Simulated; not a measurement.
# SrSn2Al2, BLYP: a self-consistent calculation at fixed positions

Program: an electronic-structure code (development build), plane waves with its own PAW datasets. The cell is disordered. It was generated, and needn't be a real material.

## Input

Lengths are in Å, energies in eV and positions fractional. Keys for the starting density, mixing and convergence are left out.

```yaml
crystal:
  lattice:
    - [4.408553, 0.018819, -0.247363]
    - [0.350447, 5.354065, 0.723935]
    - [0.54933, 0.703045, 5.571093]
  atoms:
    - { symbol: Sr, position: [0.564219, 0.379912, 0.762112] }
    - { symbol: Sn, position: [0.52147, 0.095932, 0.344184] }
    - { symbol: Sn, position: [0.002709, 0.453169, 0.187807] }
    - { symbol: Al, position: [0.461085, 0.797489, 0.036739] }
    - { symbol: Al, position: [0.032205, 0.807095, 0.558961] }
kpoints:
  mp_grid: { grid: [4, 4, 4], shift: [0.0, 0.5, 0.5] }
magnetization:
  spin_polarized: false
scf:
  occupations: { method: fermi_dirac }
  lower_state_search: "off"
hamiltonian:
  pseudopotentials: { kind: paw }
  xc: blyp
basis:
  ecutwfc: 420
```

## Result

- Free energy: -16718.3437 eV per cell, -3343.6687 eV per atom (its zero depends on the PAW datasets)
- Energy extrapolated to zero smearing: -16718.2926 eV per cell
- Valence electrons: 44
- k-points at the start of the run: 32
- Spin: not polarised

Electrons near each atom are the smooth valence density's integral over a sphere (radii in Å: Sr 1.40, Sn 1.40, Al 1.40). The spheres may overlap, only waves up to 11 Å⁻¹ are summed, and the values aren't ionic charges.

| Atom | Electrons |
|---|---|
| Sr 1 | 8.16 |
| Sn 2 | 12.48 |
| Sn 3 | 12.36 |
| Al 4 | 1.99 |
| Al 5 | 1.92 |

Long-wave Fourier components of the smooth valence density, as its integral over the cell times exp(-iG·r), in electrons:

| h k l | d, Å | Re | Im |
|---|---|---|---|
| 0 0 1 | 5.444 | -1.38 | -12.6 |
| 0 1 0 | 5.219 | -5.76 | -11.4 |
| 1 0 0 | 4.406 | -6.02 | 3.23 |
| 0 1 1 | 4.378 | -12.7 | -0.69 |
| 1 0 1 | 3.471 | 5.40 | -6.03 |
| 1 1 0 | 3.456 | -10.2 | 5.42 |
| 1 0 -1 | 3.380 | 7.75 | 4.68 |
| 0 1 -1 | 3.357 | -4.53 | 3.64 |
| 1 -1 0 | 3.283 | -14.6 | -6.07 |
| 1 1 1 | 3.213 | 1.01 | 12.6 |
| 1 -1 -1 | 3.008 | -2.82 | -11.6 |
| 0 0 2 | 2.722 | -11.5 | 1.89 |
| 0 1 2 | 2.720 | 8.90 | 16.3 |
| 1 1 -1 | 2.692 | -0.22 | -18.9 |

This state isn't known to be the ground state.
